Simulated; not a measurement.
# Rb2MoNaF6, PBE: a self-consistent calculation at fixed positions

Program: an electronic-structure code (development build), plane waves with its own PAW datasets. The cell is strained, with displaced atoms. It was generated, and needn't be a real material.

## Input

Lengths are in Å, energies in eV and positions fractional. Keys for the starting density, mixing and convergence are left out.

```yaml
crystal:
  lattice:
    - [0.121713, 4.279613, 4.264585]
    - [4.297832, 0.032808, 4.353491]
    - [4.200019, 4.270706, 0.130621]
  atoms:
    - { symbol: Rb, position: [0.246628, 0.242465, 0.246326] }
    - { symbol: Rb, position: [0.759625, 0.736045, 0.753698] }
    - { symbol: Mo, position: [0.995016, 0.003816, 0.998821] }
    - { symbol: Na, position: [0.514115, 0.505346, 0.488066] }
    - { symbol: F, position: [0.770896, 0.230015, 0.234908] }
    - { symbol: F, position: [0.235048, 0.760783, 0.24036] }
    - { symbol: F, position: [0.229493, 0.772531, 0.752564] }
    - { symbol: F, position: [0.766152, 0.233872, 0.759539] }
    - { symbol: F, position: [0.240795, 0.237272, 0.766736] }
    - { symbol: F, position: [0.771051, 0.769107, 0.217232] }
kpoints:
  mp_grid: { grid: [4, 4, 4], shift: [0.5, 0.0, 0.5] }
magnetization:
  spin_polarized: false
scf:
  occupations: { method: fermi_dirac }
  lower_state_search: "off"
hamiltonian:
  pseudopotentials: { kind: paw }
  xc: pbe
basis:
  ecutwfc: 420
```

## Result

- Free energy: -17835.2998 eV per cell, -1783.5300 eV per atom (its zero depends on the PAW datasets)
- Energy extrapolated to zero smearing: -17835.1010 eV per cell
- Valence electrons: 83
- k-points at the start of the run: 32
- Spin: not polarised

Electrons near each atom are the smooth valence density's integral over a sphere (radii in Å: Rb 1.40, Mo 1.40, Na 1.40, F 0.96). The spheres may overlap, only waves up to 11 Å⁻¹ are summed, and the values aren't ionic charges.

| Atom | Electrons |
|---|---|
| Rb 1 | 7.48 |
| Rb 2 | 7.47 |
| Mo 3 | 13.24 |
| Na 4 | 8.53 |
| F 5 | 6.77 |
| F 6 | 6.73 |
| F 7 | 6.74 |
| F 8 | 6.75 |
| F 9 | 6.73 |
| F 10 | 6.76 |

Long-wave Fourier components of the smooth valence density, as its integral over the cell times exp(-iG·r), in electrons:

| h k l | d, Å | Re | Im |
|---|---|---|---|
| 1 1 1 | 4.994 | 4.73 | 0.51 |
| 0 1 0 | 4.943 | 6.89 | -0.03 |
| 1 0 0 | 4.804 | 7.62 | 0.89 |
| 0 0 1 | 4.791 | 6.71 | -0.34 |
| 1 0 1 | 4.259 | 18.4 | 1.21 |
| 1 1 0 | 4.239 | 18.5 | -0.64 |
| 0 1 1 | 4.184 | 18.5 | -0.43 |
| 1 2 1 | 3.058 | 12.2 | 0.76 |
| 2 1 1 | 3.019 | 11.9 | 0.39 |
| 1 1 2 | 2.992 | 11.7 | 0.32 |
| 0 1 -1 | 2.990 | 12.0 | -0.35 |
| 1 -1 0 | 2.977 | 12.0 | -0.70 |
| 1 0 -1 | 2.903 | 11.6 | 0.26 |
| 2 2 1 | 2.600 | 0.04 | 1.43 |

This state isn't known to be the ground state.
